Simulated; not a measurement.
# Ti2S6Ba2, r2SCAN: a self-consistent calculation at fixed positions

Program: an electronic-structure code (development build), plane waves with its own PAW datasets. The cell matches entry 7221351 of the Crystallography Open Database, at 1.022 times its volume per atom.

## Input

Lengths are in Å, energies in eV and positions fractional. Keys for the starting density, mixing and convergence are left out.

```yaml
crystal:
  lattice:
    - [6.8058, 0.0, 0.0]
    - [-3.4029, 5.893998, 0.0]
    - [0.0, 0.0, 5.840739]
  atoms:
    - { symbol: Ti, position: [0.0, 0.0, 0.0] }
    - { symbol: Ti, position: [0.0, 0.0, 0.5] }
    - { symbol: S, position: [0.1655, 0.331, 0.25] }
    - { symbol: S, position: [0.8345, 0.1655, 0.75] }
    - { symbol: S, position: [0.669, 0.8345, 0.25] }
    - { symbol: S, position: [0.8345, 0.669, 0.75] }
    - { symbol: S, position: [0.1655, 0.8345, 0.25] }
    - { symbol: S, position: [0.331, 0.1655, 0.75] }
    - { symbol: Ba, position: [0.3333, 0.6667, 0.75] }
    - { symbol: Ba, position: [0.6666, 0.3333, 0.25] }
kpoints:
  mp_grid: { grid: [3, 3, 3], shift: [0.0, 0.0, 0.5] }
magnetization:
  spin_polarized: false
scf:
  occupations: { method: fermi_dirac }
  lower_state_search: "off"
hamiltonian:
  pseudopotentials: { kind: paw }
  xc: r2scan
basis:
  ecutwfc: 500
```

## Result

- Free energy: -22391.9768 eV per cell, -2239.1977 eV per atom (its zero depends on the PAW datasets)
- Energy extrapolated to zero smearing: -22391.9575 eV per cell
- Valence electrons: 80
- k-points at the start of the run: 8
- Spin: not polarised

Electrons near each atom are the smooth valence density's integral over a sphere (radii in Å: Ti 1.40, S 1.32, Ba 1.40). The spheres may overlap, only waves up to 11 Å⁻¹ are summed, and the values aren't ionic charges.

| Atom | Electrons |
|---|---|
| Ti 1 | 11.05 |
| Ti 2 | 11.05 |
| S 3 | 5.39 |
| S 4 | 5.39 |
| S 5 | 5.39 |
| S 6 | 5.39 |
| S 7 | 5.39 |
| S 8 | 5.39 |
| Ba 9 | 7.28 |
| Ba 10 | 7.28 |

Long-wave Fourier components of the smooth valence density, as its integral over the cell times exp(-iG·r), in electrons:

| h k l | d, Å | Re | Im |
|---|---|---|---|
| 0 1 0 | 5.894 | 18.5 | 0.00 |
| 1 0 0 | 5.894 | 18.5 | 0.00 |
| 1 -1 0 | 5.894 | 18.5 | 0.00 |
| 0 1 1 | 4.149 | -2.46 | 0.00 |
| 0 1 -1 | 4.149 | 2.46 | 0.00 |
| 1 0 1 | 4.149 | 2.45 | 0.00 |
| 1 0 -1 | 4.149 | -2.45 | 0.00 |
| 1 -1 1 | 4.149 | -2.45 | 0.00 |
| 1 -1 -1 | 4.149 | 2.45 | 0.00 |
| 1 1 0 | 3.403 | 17.5 | 0.00 |
| 1 -2 0 | 3.403 | 17.5 | 0.00 |
| 2 -1 0 | 3.403 | 17.5 | 0.01 |
| 0 2 0 | 2.947 | 3.18 | 0.00 |
| 2 0 0 | 2.947 | 3.19 | 0.00 |

This state isn't known to be the ground state.
